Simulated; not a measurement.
# Au2Te2Rb2, PBE: a self-consistent calculation at fixed positions

Program: an electronic-structure code (development build), plane waves with its own PAW datasets. The cell is a crystal's, with a point defect. It was generated, and needn't be a real material.

## Input

Lengths are in Å, energies in eV and positions fractional. Keys for the starting density, mixing and convergence are left out.

```yaml
crystal:
  lattice:
    - [6.008498, 0.020654, 0.14188]
    - [0.017668, 5.304007, 0.012062]
    - [0.172212, 0.017115, 7.281182]
  atoms:
    - { symbol: Au, position: [0.289602, 0.005125, 0.300388] }
    - { symbol: Te, position: [0.787446, 0.993843, 0.666597] }
    - { symbol: Au, position: [0.018803, 0.007177, 0.041448] }
    - { symbol: Te, position: [0.441486, 0.032597, 0.953568] }
    - { symbol: Rb, position: [0.213601, 0.502535, 0.710255] }
    - { symbol: Rb, position: [0.720834, 0.54201, 0.290469] }
kpoints:
  mp_grid: { grid: [3, 4, 3], shift: [0.5, 0.5, 0.0] }
magnetization:
  spin_polarized: false
scf:
  occupations: { method: fermi_dirac, width: 0.0149 }
  lower_state_search: "off"
hamiltonian:
  pseudopotentials: { kind: paw }
  xc: pbe
basis:
  ecutwfc: 420
```

## Result

- Free energy: -46794.6361 eV per cell, -7799.1060 eV per atom (its zero depends on the PAW datasets)
- Energy extrapolated to zero smearing: -46794.6359 eV per cell
- Valence electrons: 88
- k-points at the start of the run: 18
- Spin: not polarised

Electrons near each atom are the smooth valence density's integral over a sphere (radii in Å: Au 1.40, Te 1.40, Rb 1.40). The spheres may overlap, only waves up to 11 Å⁻¹ are summed, and the values aren't ionic charges.

| Atom | Electrons |
|---|---|
| Au 1 | 17.82 |
| Te 2 | 14.05 |
| Au 3 | 17.86 |
| Te 4 | 14.17 |
| Rb 5 | 7.46 |
| Rb 6 | 7.45 |

Long-wave Fourier components of the smooth valence density, as the integral over the cell of the density times exp(-iG·r), in electrons:

| h k l | d, Å | Re | Im |
|---|---|---|---|
| 0 0 1 | 7.275 | 14.2 | -4.32 |
| 1 0 0 | 6.003 | 3.19 | -9.59 |
| 0 1 0 | 5.304 | 45.3 | -1.57 |
| 1 0 1 | 4.742 | -9.09 | -6.38 |
| 1 0 -1 | 4.527 | 15.2 | -8.88 |
| 0 1 1 | 4.295 | 18.8 | -7.89 |
| 0 1 -1 | 4.277 | 16.7 | 0.96 |
| 1 1 0 | 3.988 | -0.53 | -6.75 |
| 1 -1 0 | 3.962 | 5.72 | -9.72 |
| 0 0 2 | 3.638 | -4.60 | -2.23 |
| 1 1 1 | 3.549 | -27.7 | -6.69 |
| 1 -1 1 | 3.521 | -25.3 | -11.6 |
| 1 1 -1 | 3.447 | 33.2 | -3.16 |
| 1 -1 -1 | 3.439 | 31.6 | -3.58 |

This state isn't known to be the ground state.
